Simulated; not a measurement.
# Cu2Al2S4, r2SCAN: a self-consistent calculation at fixed positions

Program: an electronic-structure code (development build), plane waves with its own PAW datasets. The cell is strained, with displaced atoms. It was generated, and needn't be a real material.

## Input

Lengths are in Å, energies in eV and positions fractional. Keys for the starting density, mixing and convergence are left out.

```yaml
crystal:
  lattice:
    - [-0.171436, 5.222682, 0.135249]
    - [5.42573, -0.171436, 0.098264]
    - [2.530939, 2.393204, -5.154061]
  atoms:
    - { symbol: Cu, position: [0.021416, 0.040982, 0.021536] }
    - { symbol: Cu, position: [0.692631, 0.204965, 0.475891] }
    - { symbol: Al, position: [0.536059, 0.538311, 0.000445] }
    - { symbol: Al, position: [0.244998, 0.778512, 0.505827] }
    - { symbol: S, position: [0.447337, 0.446887, 0.708409] }
    - { symbol: S, position: [0.688834, 0.155966, 0.194823] }
    - { symbol: S, position: [0.89948, 0.863749, 0.735036] }
    - { symbol: S, position: [0.106335, 0.656258, 0.234452] }
kpoints:
  mp_grid: { grid: [4, 4, 4], shift: [0.0, 0.0, 0.0] }
magnetization:
  spin_polarized: true
scf:
  occupations: { method: tetrahedron }
hamiltonian:
  pseudopotentials: { kind: paw }
  xc: r2scan
basis:
  ecutwfc: 500
```

## Result

- Free energy: -17971.5004 eV per cell, -2246.4375 eV per atom (its zero depends on the PAW datasets)
- Valence electrons: 68
- k-points at the start of the run: 36
- Spin: collinear, with every site's spin moment under 0.01 μB

Electrons near each atom are the smooth valence density's integral over a sphere (radii in Å: Cu 1.40, Al 1.40, S 1.32). The spheres may overlap, only waves up to 11 Å⁻¹ are summed, and the values aren't ionic charges.

| Atom | Electrons |
|---|---|
| Cu 1 | 19.01 |
| Cu 2 | 19.03 |
| Al 3 | 2.42 |
| Al 4 | 2.39 |
| S 5 | 5.51 |
| S 6 | 6.20 |
| S 7 | 5.66 |
| S 8 | 5.47 |

Long-wave Fourier components of the smooth valence density, as the integral over the cell of the density times exp(-iG·r), in electrons:

| h k l | d, Å | Re | Im |
|---|---|---|---|
| 0 0 1 | 5.263 | 0.45 | -4.75 |
| 0 1 0 | 4.893 | 18.7 | -16.9 |
| 1 0 0 | 4.770 | 10.7 | 15.0 |
| 0 1 1 | 4.740 | 6.49 | 5.87 |
| 1 0 1 | 4.574 | 23.4 | -18.5 |
| 1 -1 0 | 3.884 | 0.11 | -0.71 |
| 1 1 1 | 3.636 | 3.14 | -18.1 |
| 1 -1 -1 | 3.142 | 27.6 | -8.11 |
| 1 -1 1 | 3.108 | 28.3 | 14.3 |
| 1 1 0 | 3.084 | 30.5 | 12.6 |
| 0 1 -1 | 2.998 | 14.1 | 12.5 |
| 1 0 -1 | 2.984 | 17.5 | -11.6 |
| 1 1 2 | 2.907 | 20.1 | -7.16 |
| 0 1 2 | 2.893 | 19.9 | -20.2 |

This state isn't known to be the ground state.
